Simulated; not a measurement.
# Br2Rb2F8, a composed functional: a self-consistent calculation at fixed positions

Program: an electronic-structure code (development build), plane waves with its own PAW datasets. The cell is a known structure type with other elements put in, at an estimated volume. It was generated, and needn't be a real material.

## Input

Lengths are in Å, energies in eV and positions fractional. Keys for the starting density, mixing and convergence are left out.

```yaml
crystal:
  lattice:
    - [0.0, 6.291084, 0.0]
    - [6.291084, 0.0, 0.0]
    - [3.145542, 3.145542, -5.69863]
  atoms:
    - { symbol: Br, position: [0.5, 0.0, 0.0] }
    - { symbol: Br, position: [0.0, 0.5, 0.0] }
    - { symbol: Rb, position: [0.75, 0.75, 0.5] }
    - { symbol: Rb, position: [0.25, 0.25, 0.5] }
    - { symbol: F, position: [0.53397, 0.03397, 0.24222] }
    - { symbol: F, position: [0.03397, 0.22381, 0.24222] }
    - { symbol: F, position: [0.22381, 0.72381, 0.24222] }
    - { symbol: F, position: [0.72381, 0.53397, 0.24222] }
    - { symbol: F, position: [0.96603, 0.77619, 0.75778] }
    - { symbol: F, position: [0.46603, 0.96603, 0.75778] }
    - { symbol: F, position: [0.27619, 0.46603, 0.75778] }
    - { symbol: F, position: [0.77619, 0.27619, 0.75778] }
kpoints:
  mp_grid: { grid: [3, 3, 3], shift: [0.0, 0.0, 0.5] }
magnetization:
  spin_polarized: false
scf:
  occupations: { method: fermi_dirac, width: 0.0378 }
  lower_state_search: "off"
hamiltonian:
  pseudopotentials: { kind: paw }
  xc: { exchange: { rpbe: 0.2, b88: 0.8 }, correlation: vwn5 }
basis:
  ecutwfc: 420
```

## Result

- Free energy: -18862.8402 eV per cell, -1571.9033 eV per atom (its zero depends on the PAW datasets)
- Energy extrapolated to zero smearing: -18862.8402 eV per cell
- Valence electrons: 88
- k-points at the start of the run: 6
- Spin: not polarised

Electrons near each atom are the smooth valence density's integral over a sphere (radii in Å: Br 1.40, Rb 1.40, F 0.96). The spheres may overlap, only waves up to 11 Å⁻¹ are summed, and the values aren't ionic charges.

| Atom | Electrons |
|---|---|
| Br 1 | 6.32 |
| Br 2 | 6.32 |
| Rb 3 | 7.50 |
| Rb 4 | 7.50 |
| F 5 | 6.68 |
| F 6 | 6.68 |
| F 7 | 6.68 |
| F 8 | 6.68 |
| F 9 | 6.68 |
| F 10 | 6.68 |
| F 11 | 6.68 |
| F 12 | 6.68 |

Long-wave Fourier components of the smooth valence density, as its integral over the cell times exp(-iG·r), in electrons:

| h k l | d, Å | Re | Im |
|---|---|---|---|
| 0 0 1 | 5.699 | -1.15 | 0.00 |
| 1 1 1 | 4.449 | -12.3 | 0.00 |
| 1 -1 0 | 4.449 | -12.3 | 0.00 |
| 1 1 0 | 3.507 | -17.3 | 0.00 |
| 1 -1 1 | 3.507 | -17.3 | 0.00 |
| 1 -1 -1 | 3.507 | -17.3 | 0.00 |
| 1 1 2 | 3.507 | -17.3 | 0.00 |
| 0 2 1 | 3.146 | -2.19 | 0.00 |
| 2 0 1 | 3.146 | -2.19 | 0.00 |
| 0 0 2 | 2.849 | -29.7 | 0.00 |
| 0 2 0 | 2.754 | -4.15 | 0.00 |
| 0 2 2 | 2.754 | -4.15 | 0.00 |
| 2 0 0 | 2.754 | -4.15 | 0.00 |
| 2 0 2 | 2.754 | -4.15 | 0.00 |

This state isn't known to be the ground state.
